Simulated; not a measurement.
# B2Co3Hf, PBE: a self-consistent calculation at fixed positions

Program: an electronic-structure code (development build), plane waves with its own PAW datasets. The cell is a slab in vacuum. It was generated, and needn't be a real material.

## Input

Lengths are in Å, energies in eV and positions fractional. Keys for the starting density, mixing and convergence are left out.

```yaml
crystal:
  lattice:
    - [4.873862, 0.0, 0.0]
    - [-0.000765, -3.050495, 0.0]
    - [0.0, 0.0, 14.048626]
  atoms:
    - { symbol: B, position: [0.416249, 0.933791, 0.046914] }
    - { symbol: B, position: [0.917348, 0.956149, 0.139091] }
    - { symbol: Co, position: [0.630775, 0.429878, 0.106281] }
    - { symbol: Co, position: [0.953642, 0.52304, 0.261042] }
    - { symbol: Co, position: [0.171402, 0.507805, 0.075347] }
    - { symbol: Hf, position: [0.416227, 0.050745, 0.2294] }
kpoints:
  mp_grid: { grid: [4, 6, 1], shift: [0.5, 0.5, 0.0] }
magnetization:
  spin_polarized: false
scf:
  occupations: { method: fermi_dirac }
  lower_state_search: "off"
hamiltonian:
  pseudopotentials: { kind: paw }
  xc: pbe
basis:
  ecutwfc: 420
```

## Result

- Free energy: -31408.7135 eV per cell, -5234.7856 eV per atom (its zero depends on the PAW datasets)
- Energy extrapolated to zero smearing: -31408.6028 eV per cell
- Valence electrons: 83
- k-points at the start of the run: 12
- Spin: not polarised

Electrons near each atom are the smooth valence density's integral over a sphere (radii in Å: B 1.15, Co 1.39, Hf 1.40). The spheres may overlap, only waves up to 11 Å⁻¹ are summed, and the values aren't ionic charges.

| Atom | Electrons |
|---|---|
| B 1 | 3.01 |
| B 2 | 2.81 |
| Co 3 | 17.50 |
| Co 4 | 16.48 |
| Co 5 | 17.23 |
| Hf 6 | 24.05 |

Long-wave Fourier components of the smooth valence density, as its integral over the cell times exp(-iG·r), in electrons:

| h k l | d, Å | Re | Im |
|---|---|---|---|
| 0 0 1 | 14.049 | 34.8 | -62.9 |
| 0 0 2 | 7.024 | -24.1 | -36.4 |
| 1 0 0 | 4.874 | -7.56 | -8.91 |
| 0 0 3 | 4.683 | -9.84 | 3.57 |
| 1 0 1 | 4.605 | -10.9 | 1.20 |
| 1 0 -1 | 4.605 | -0.51 | -11.5 |
| 1 0 2 | 4.004 | 0.57 | 9.69 |
| 1 0 -2 | 4.004 | 6.28 | -9.73 |
| 0 0 4 | 3.512 | 12.2 | -14.0 |
| 1 0 3 | 3.377 | 13.5 | -2.63 |
| 1 0 -3 | 3.377 | 9.60 | -2.71 |
| 0 1 0 | 3.050 | -17.5 | -7.47 |
| 0 1 1 | 2.981 | -21.2 | 3.85 |
| 0 1 -1 | 2.981 | -8.97 | -11.3 |

This state isn't known to be the ground state.
